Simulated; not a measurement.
# Sr2Nd2H6, PBE +U: a self-consistent calculation at fixed positions

Program: an electronic-structure code (development build), plane waves with its own PAW datasets. The cell is a known structure type with other elements put in, at an estimated volume. It was generated, and needn't be a real material.

## Input

Lengths are in Å, energies in eV and positions fractional. Keys for the starting density, mixing and convergence are left out.

```yaml
crystal:
  lattice:
    - [4.12549827, 0.0, 0.0]
    - [0.0, 4.12549827, 0.0]
    - [0.0, 0.0, 8.25099654]
  atoms:
    - { symbol: Sr, position: [0.0, 0.0, 0.0], spin: 0.0 }
    - { symbol: Sr, position: [0.0, 0.0, 0.5], spin: 0.0 }
    - { symbol: Nd, position: [0.5, 0.5, 0.25], spin: 3.0 }
    - { symbol: Nd, position: [0.5, 0.5, 0.75], spin: 3.0 }
    - { symbol: H, position: [0.5, 0.5, 0.0], spin: 0.0 }
    - { symbol: H, position: [0.5, 0.5, 0.5], spin: 0.0 }
    - { symbol: H, position: [0.0, 0.5, 0.25], spin: 0.0 }
    - { symbol: H, position: [0.0, 0.5, 0.75], spin: 0.0 }
    - { symbol: H, position: [0.5, 0.0, 0.25], spin: 0.0 }
    - { symbol: H, position: [0.5, 0.0, 0.75], spin: 0.0 }
kpoints:
  mp_grid: { grid: [4, 4, 2], shift: [0.0, 0.0, 0.5] }
magnetization:
  spin_polarized: true
scf:
  occupations: { method: cold, width: 0.0105 }
hamiltonian:
  pseudopotentials: { kind: paw }
  xc: pbe
  hubbard:
    projectors: all-electron-ortho-atomic
    sites: [{ species: Nd, l: f, u_eff: 5.63 }]
basis:
  ecutwfc: 420
```

## Result

- Free energy: -21845.5903 eV per cell, -2184.5590 eV per atom (its zero depends on the PAW datasets)
- Energy extrapolated to zero smearing: -21845.5902 eV per cell
- Valence electrons: 54
- k-points at the start of the run: 16 (the crystal's symmetry wasn't imposed)
- Spin: collinear
- Total spin moment of the cell: about 7.3 μB

Electrons near each atom are the smooth valence density's integral over a sphere (radii in Å: Sr 1.40, Nd 1.40, H 0.66). The spheres may overlap, only waves up to 11 Å⁻¹ are summed, and the values aren't ionic charges. The spin moments are the program's own, from other spheres that don't overlap.

| Atom | Electrons | Spin moment, μB |
|---|---|---|
| Sr 1 | 8.06 | 0.06 |
| Sr 2 | 8.06 | 0.06 |
| Nd 3 | 11.79 | 2.80 |
| Nd 4 | 11.79 | 2.80 |
| H 5 | 0.71 | 0.00 |
| H 6 | 0.71 | 0.00 |
| H 7 | 0.71 | 0.01 |
| H 8 | 0.71 | 0.01 |
| H 9 | 0.71 | 0.01 |
| H 10 | 0.71 | 0.01 |

Long-wave Fourier components of the smooth valence density, as its integral over the cell times exp(-iG·r), in electrons:

| h k l | d, Å | Re | Im |
|---|---|---|---|
| 0 0 2 | 4.125 | -7.30 | 0.00 |
| 0 1 0 | 4.125 | -7.32 | 0.00 |
| 1 0 0 | 4.125 | -7.34 | 0.00 |
| 0 1 2 | 2.917 | 19.9 | 0.00 |
| 0 1 -2 | 2.917 | 19.9 | 0.00 |
| 1 0 2 | 2.917 | 19.9 | 0.00 |
| 1 0 -2 | 2.917 | 19.9 | 0.00 |
| 1 1 0 | 2.917 | 19.9 | 0.00 |
| 1 -1 0 | 2.917 | 19.9 | 0.00 |
| 1 1 2 | 2.382 | 1.20 | 0.00 |
| 1 1 -2 | 2.382 | 1.20 | 0.00 |
| 1 -1 2 | 2.382 | 1.20 | 0.00 |
| 1 -1 -2 | 2.382 | 1.20 | 0.00 |
| 0 0 4 | 2.063 | 15.0 | 0.00 |

This state isn't known to be the ground state. An open f shell has many self-consistent states, and a run often ends in a higher one.
